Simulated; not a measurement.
# O8B4As2La2, PBE: a self-consistent calculation at fixed positions

Program: an electronic-structure code (development build), plane waves with its own PAW datasets. The cell is a known structure type with other elements put in, then strained and with its atoms displaced. It was generated, and needn't be a real material.

## Input

Lengths are in Å, energies in eV and positions fractional. Keys for the starting density, mixing and convergence are left out.

```yaml
crystal:
  lattice:
    - [4.242703, 0.07446, -0.051414]
    - [2.148591, 6.350137, 0.028045]
    - [0.030921, 1.223173, 7.865816]
  atoms:
    - { symbol: O, position: [0.537009, 0.63308, 0.182729] }
    - { symbol: O, position: [0.484977, 0.368927, 0.819076] }
    - { symbol: B, position: [0.436409, 0.446704, 0.190482] }
    - { symbol: B, position: [0.559822, 0.563233, 0.808598] }
    - { symbol: O, position: [0.633054, 0.227716, 0.216341] }
    - { symbol: O, position: [0.373478, 0.761729, 0.799719] }
    - { symbol: B, position: [0.824266, 0.653287, 0.158697] }
    - { symbol: B, position: [0.163991, 0.350682, 0.854459] }
    - { symbol: O, position: [0.109612, 0.463939, 0.174185] }
    - { symbol: O, position: [0.902353, 0.546119, 0.831785] }
    - { symbol: O, position: [0.842091, 0.859767, 0.076599] }
    - { symbol: O, position: [0.152404, 0.149007, 0.916078] }
    - { symbol: As, position: [0.839726, 0.79793, 0.456543] }
    - { symbol: As, position: [0.146324, 0.192177, 0.547272] }
    - { symbol: La, position: [0.215076, 0.031738, 0.22661] }
    - { symbol: La, position: [0.785883, 0.976013, 0.766875] }
kpoints:
  mp_grid: { grid: [5, 3, 3], shift: [0.5, 0.0, 0.0] }
magnetization:
  spin_polarized: false
scf:
  occupations: { method: fermi_dirac }
  lower_state_search: "off"
hamiltonian:
  pseudopotentials: { kind: paw }
  xc: pbe
basis:
  ecutwfc: 420
```

## Result

- Free energy: -27388.5410 eV per cell, -1711.7838 eV per atom (its zero depends on the PAW datasets)
- Energy extrapolated to zero smearing: -27388.4498 eV per cell
- Valence electrons: 112
- k-points at the start of the run: 23
- Spin: not polarised

Electrons near each atom are the smooth valence density's integral over a sphere (radii in Å: O 0.95, B 1.15, As 1.40, La 1.40). The spheres may overlap, only waves up to 11 Å⁻¹ are summed, and the values aren't ionic charges.

| Atom | Electrons |
|---|---|
| O 1 | 6.09 |
| O 2 | 5.97 |
| B 3 | 4.99 |
| B 4 | 5.30 |
| O 5 | 5.83 |
| O 6 | 5.94 |
| B 7 | 5.28 |
| B 8 | 5.02 |
| O 9 | 6.04 |
| O 10 | 6.01 |
| O 11 | 5.78 |
| O 12 | 5.84 |
| As 13 | 13.87 |
| As 14 | 13.89 |
| La 15 | 8.25 |
| La 16 | 8.25 |

Long-wave Fourier components of the smooth valence density, as its integral over the cell times exp(-iG·r), in electrons:

| h k l | d, Å | Re | Im |
|---|---|---|---|
| 0 0 1 | 7.855 | 3.65 | 0.23 |
| 0 1 0 | 6.228 | 8.00 | 0.29 |
| 0 1 1 | 5.318 | -6.86 | 0.44 |
| 0 1 -1 | 4.535 | -14.3 | 0.00 |
| 1 1 0 | 4.044 | -14.5 | -0.81 |
| 1 0 0 | 3.988 | 11.3 | 1.27 |
| 0 0 2 | 3.927 | -10.8 | 0.61 |
| 1 1 1 | 3.662 | 12.6 | 1.44 |
| 1 0 -1 | 3.646 | -12.5 | -1.37 |
| 0 1 2 | 3.596 | 5.62 | -0.38 |
| 1 1 -1 | 3.533 | 4.51 | -0.35 |
| 1 0 1 | 3.472 | -5.61 | -0.16 |
| 0 2 0 | 3.114 | -11.4 | -2.48 |
| 0 1 -2 | 3.103 | 15.5 | 2.01 |

This state isn't known to be the ground state.
